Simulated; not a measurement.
# F3Au4Ca12, PBE: a self-consistent calculation at fixed positions

Program: an electronic-structure code (development build), plane waves with its own PAW datasets. The cell is a crystal's, with a point defect. It was generated, and needn't be a real material.

## Input

Lengths are in Å, energies in eV and positions fractional. Keys for the starting density, mixing and convergence are left out.

```yaml
crystal:
  lattice:
    - [9.687632, -0.104108, 0.103948]
    - [-0.104108, 9.761847, 0.026492]
    - [0.051974, 0.013246, 4.846884]
  atoms:
    - { symbol: F, position: [0.244065, 0.245554, 0.474926] }
    - { symbol: F, position: [0.726546, 0.230128, 0.504603] }
    - { symbol: F, position: [0.754956, 0.74312, 0.536741] }
    - { symbol: Au, position: [0.992596, 0.005957, 0.040641] }
    - { symbol: Au, position: [0.013872, 0.523618, 0.00648] }
    - { symbol: Au, position: [0.488684, 0.992942, 0.991946] }
    - { symbol: Au, position: [0.503777, 0.494908, 0.983203] }
    - { symbol: Ca, position: [0.990088, 0.257274, 0.473258] }
    - { symbol: Ca, position: [0.983879, 0.736675, 0.517359] }
    - { symbol: Ca, position: [0.517771, 0.243821, 0.491669] }
    - { symbol: Ca, position: [0.517455, 0.740922, 0.504906] }
    - { symbol: Ca, position: [0.261959, 0.009162, 0.523382] }
    - { symbol: Ca, position: [0.24258, 0.498413, 0.469424] }
    - { symbol: Ca, position: [0.76014, 0.993119, 0.512747] }
    - { symbol: Ca, position: [0.736604, 0.48359, 0.505627] }
    - { symbol: Ca, position: [0.228423, 0.251166, 0.971925] }
    - { symbol: Ca, position: [0.250742, 0.733608, 0.97237] }
    - { symbol: Ca, position: [0.754363, 0.249625, 0.993518] }
    - { symbol: Ca, position: [0.747443, 0.741842, 0.981061] }
kpoints:
  mp_grid: { grid: [2, 2, 4], shift: [0.0, 0.5, 0.0] }
magnetization:
  spin_polarized: false
scf:
  occupations: { method: fermi_dirac }
  lower_state_search: "off"
hamiltonian:
  pseudopotentials: { kind: paw }
  xc: pbe
basis:
  ecutwfc: 420
```

## Result

- Free energy: -76835.5322 eV per cell, -4043.9754 eV per atom (its zero depends on the PAW datasets)
- Energy extrapolated to zero smearing: -76835.2883 eV per cell
- Valence electrons: 217
- k-points at the start of the run: 8
- Spin: not polarised

Electrons near each atom are the smooth valence density's integral over a sphere (radii in Å: F 0.96, Au 1.40, Ca 1.40). The spheres may overlap, only waves up to 11 Å⁻¹ are summed, and the values aren't ionic charges.

| Atom | Electrons |
|---|---|
| F 1 | 6.73 |
| F 2 | 6.78 |
| F 3 | 6.77 |
| Au 4 | 17.71 |
| Au 5 | 17.75 |
| Au 6 | 17.71 |
| Au 7 | 17.72 |
| Ca 8 | 8.48 |
| Ca 9 | 8.51 |
| Ca 10 | 8.62 |
| Ca 11 | 8.48 |
| Ca 12 | 8.44 |
| Ca 13 | 8.46 |
| Ca 14 | 8.49 |
| Ca 15 | 8.50 |
| Ca 16 | 8.46 |
| Ca 17 | 8.44 |
| Ca 18 | 8.50 |
| Ca 19 | 8.55 |

Long-wave Fourier components of the smooth valence density, as its integral over the cell times exp(-iG·r), in electrons:

| h k l | d, Å | Re | Im |
|---|---|---|---|
| 0 1 0 | 9.760 | -1.90 | -5.71 |
| 1 0 0 | 9.684 | 0.34 | 8.67 |
| 1 -1 0 | 6.950 | 6.06 | 0.36 |
| 1 1 0 | 6.802 | -7.19 | 2.63 |
| 0 2 0 | 4.880 | 13.8 | -8.65 |
| 0 0 1 | 4.846 | 13.8 | 2.26 |
| 2 0 0 | 4.842 | 13.9 | -4.22 |
| 1 -2 0 | 4.396 | 0.27 | -3.19 |
| 2 -1 0 | 4.375 | 4.00 | 2.33 |
| 1 0 1 | 4.372 | -0.68 | -16.9 |
| 0 1 1 | 4.351 | -6.38 | 7.07 |
| 0 1 -1 | 4.330 | 4.20 | 10.2 |
| 1 2 0 | 4.321 | -3.26 | -16.7 |
| 2 1 0 | 4.301 | -4.72 | 18.3 |

This state isn't known to be the ground state.
